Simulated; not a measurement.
# YPt, r2SCAN: a self-consistent calculation at fixed positions

Program: an electronic-structure code (development build), plane waves with its own PAW datasets. The cell is a crystal's, with a point defect. It was generated, and needn't be a real material.

## Input

Lengths are in Å, energies in eV and positions fractional. Keys for the starting density, mixing and convergence are left out.

```yaml
crystal:
  lattice:
    - [-0.000632, 3.263177, 3.262213]
    - [3.262787, -0.000499, 3.262081]
    - [3.263496, 3.263753, -0.001208]
  atoms:
    - { symbol: "Y", position: [0.466131, 0.504011, 0.535217] }
    - { symbol: Pt, position: [0.262824, 0.16446, 0.348245] }
kpoints:
  mp_grid: { grid: [5, 5, 5], shift: [0.0, 0.0, 0.0] }
magnetization:
  spin_polarized: false
scf:
  occupations: { method: fermi_dirac }
  lower_state_search: "off"
hamiltonian:
  pseudopotentials: { kind: paw }
  xc: r2scan
basis:
  ecutwfc: 500
```

## Result

- Free energy: -16397.1641 eV per cell, -8198.5821 eV per atom (its zero depends on the PAW datasets)
- Energy extrapolated to zero smearing: -16397.1270 eV per cell
- Valence electrons: 29
- k-points at the start of the run: 63
- Spin: not polarised

Electrons near each atom are the smooth valence density's integral over a sphere (radii in Å: Y 1.40, Pt 1.40). The spheres may overlap, only waves up to 11 Å⁻¹ are summed, and the values aren't ionic charges.

| Atom | Electrons |
|---|---|
| Y 1 | 8.88 |
| Pt 2 | 17.08 |

Long-wave Fourier components of the smooth valence density, as its integral over the cell times exp(-iG·r), in electrons:

| h k l | d, Å | Re | Im |
|---|---|---|---|
| 0 0 1 | 3.769 | -13.9 | -9.21 |
| 1 0 0 | 3.768 | -7.37 | -14.4 |
| 0 1 0 | 3.768 | 0.34 | -11.1 |
| 1 1 1 | 3.767 | -4.35 | 13.1 |
| 1 0 1 | 3.264 | -3.27 | 7.53 |
| 0 1 1 | 3.264 | -6.18 | -0.48 |
| 1 1 0 | 3.263 | -4.92 | -4.13 |
| 1 0 -1 | 2.308 | 10.4 | 5.71 |
| 0 1 -1 | 2.308 | 6.87 | 8.05 |
| 1 1 2 | 2.308 | 9.37 | -6.58 |
| 1 -1 0 | 2.308 | 10.1 | -3.78 |
| 2 1 1 | 2.307 | 11.5 | -1.24 |
| 1 2 1 | 2.307 | 11.1 | 2.75 |
| 1 0 2 | 1.968 | 3.27 | 2.09 |

This state isn't known to be the ground state.
